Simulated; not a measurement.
# PtAl, HSE06: a self-consistent calculation at fixed positions

Program: an electronic-structure code (development build), plane waves with its own PAW datasets. The cell is a known structure type with other elements put in, then strained and with its atoms displaced. It was generated, and needn't be a real material.

## Input

Lengths are in Å, energies in eV and positions fractional. Keys for the starting density, mixing and convergence are left out.

```yaml
crystal:
  lattice:
    - [3.016379, -0.004337, 0.014895]
    - [-0.004337, 2.957426, 0.02428]
    - [0.014895, 0.02428, 3.021384]
  atoms:
    - { symbol: Pt, position: [0.483012, 0.510646, 0.542621] }
    - { symbol: Al, position: [0.072204, 0.977856, 0.026206] }
kpoints:
  mp_grid: { grid: [4, 4, 4], shift: [0, 0, 0] }
magnetization:
  spin_polarized: false
scf:
  occupations: { method: gaussian, width: 0.023 }
hamiltonian:
  pseudopotentials: { kind: paw }
  xc: hse06
basis:
  ecutwfc: 420
```

## Result

The hybrid ran on the mesh above. Its free energy and density were then corrected to a 6×6×6 mesh, by adding the change that a PBE run showed between the two meshes.

- Free energy: -13064.8721 eV per cell, -6532.4361 eV per atom (its zero depends on the PAW datasets)
- Valence electrons: 21
- k-points at the start of the run: 36
- Spin: not polarised

Electrons near each atom are the smooth valence density's integral over a sphere (radii in Å: Pt 1.40, Al 1.40). The spheres may overlap, only waves up to 11 Å⁻¹ are summed, and the values aren't ionic charges.

| Atom | Electrons |
|---|---|
| Pt 1 | 17.43 |
| Al 2 | 2.77 |

Long-wave Fourier components of the smooth valence density, as its integral over the cell times exp(-iG·r), in electrons:

| h k l | d, Å | Re | Im |
|---|---|---|---|
| 0 0 1 | 3.021 | -10.1 | 2.84 |
| 1 0 0 | 3.016 | -10.4 | -1.49 |
| 0 1 0 | 2.957 | -10.3 | 0.82 |
| 1 0 1 | 2.145 | 6.97 | -1.10 |
| 0 1 1 | 2.131 | 6.57 | -2.31 |
| 1 0 -1 | 2.124 | 6.43 | 2.58 |
| 1 -1 0 | 2.115 | 6.77 | 1.25 |
| 1 1 0 | 2.108 | 6.85 | 0.30 |
| 0 1 -1 | 2.096 | 6.63 | 1.34 |
| 1 1 1 | 1.744 | -4.87 | 1.17 |
| 1 -1 -1 | 1.736 | -4.48 | -1.99 |
| 1 -1 1 | 1.729 | -4.85 | 0.56 |
| 1 1 -1 | 1.714 | -4.61 | -1.39 |
| 0 0 2 | 1.510 | 2.77 | -1.67 |

This state isn't known to be the ground state.
